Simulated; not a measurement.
# RuAl2Se4, PBEsol: a self-consistent calculation at fixed positions

Program: an electronic-structure code (development build), plane waves with its own PAW datasets. The cell is a known structure type with other elements put in, then strained and with its atoms displaced. It was generated, and needn't be a real material.

## Input

Lengths are in Å, energies in eV and positions fractional. Keys for the starting density, mixing and convergence are left out.

```yaml
crystal:
  lattice:
    - [-0.01573, 3.51848, 0.020318]
    - [6.467466, -1.788849, -0.104782]
    - [2.845236, -0.045083, -5.668368]
  atoms:
    - { symbol: Ru, position: [0.000463, 0.988325, 0.989533] }
    - { symbol: Al, position: [0.709907, 0.454243, 0.354116] }
    - { symbol: Al, position: [0.174777, 0.554451, 0.651245] }
    - { symbol: Se, position: [0.557888, 0.26831, 0.976935] }
    - { symbol: Se, position: [0.315, 0.728751, 0.023887] }
    - { symbol: Se, position: [0.120666, 0.205731, 0.544585] }
    - { symbol: Se, position: [0.835719, 0.720836, 0.444163] }
kpoints:
  mp_grid: { grid: [5, 3, 3], shift: [0.5, 0.0, 0.5] }
magnetization:
  spin_polarized: false
scf:
  occupations: { method: methfessel_paxton, width: 0.1491 }
  lower_state_search: "off"
hamiltonian:
  pseudopotentials: { kind: paw }
  xc: pbesol
basis:
  ecutwfc: 420
```

## Result

- Free energy: -28561.2984 eV per cell, -4080.1855 eV per atom (its zero depends on the PAW datasets)
- Energy extrapolated to zero smearing: -28561.3001 eV per cell
- Valence electrons: 86
- k-points at the start of the run: 23
- Spin: not polarised

Electrons near each atom are the smooth valence density's integral over a sphere (radii in Å: Ru 1.40, Al 1.40, Se 1.40). The spheres may overlap, only waves up to 11 Å⁻¹ are summed, and the values aren't ionic charges.

| Atom | Electrons |
|---|---|
| Ru 1 | 15.57 |
| Al 2 | 2.93 |
| Al 3 | 2.87 |
| Se 4 | 15.23 |
| Se 5 | 15.37 |
| Se 6 | 15.31 |
| Se 7 | 15.75 |

Long-wave Fourier components of the smooth valence density, as its integral over the cell times exp(-iG·r), in electrons:

| h k l | d, Å | Re | Im |
|---|---|---|---|
| 0 1 0 | 5.731 | 7.96 | 1.31 |
| 0 0 1 | 5.626 | 12.7 | -0.07 |
| 0 1 1 | 5.471 | 22.4 | 3.82 |
| 1 -1 0 | 3.366 | 16.0 | -8.20 |
| 1 0 0 | 3.361 | 9.78 | -4.52 |
| 0 1 -1 | 3.321 | -2.45 | -1.54 |
| 0 2 1 | 3.225 | 6.85 | 12.5 |
| 0 1 2 | 3.169 | 2.43 | -1.68 |
| 1 -1 -1 | 3.095 | -16.7 | -5.30 |
| 1 0 1 | 3.058 | -13.8 | -7.55 |
| 0 2 0 | 2.865 | -29.5 | -8.46 |
| 0 0 2 | 2.813 | 45.7 | 2.39 |
| 1 0 -1 | 2.739 | -20.2 | -7.51 |
| 0 2 2 | 2.736 | -27.4 | -6.68 |

This state isn't known to be the ground state.
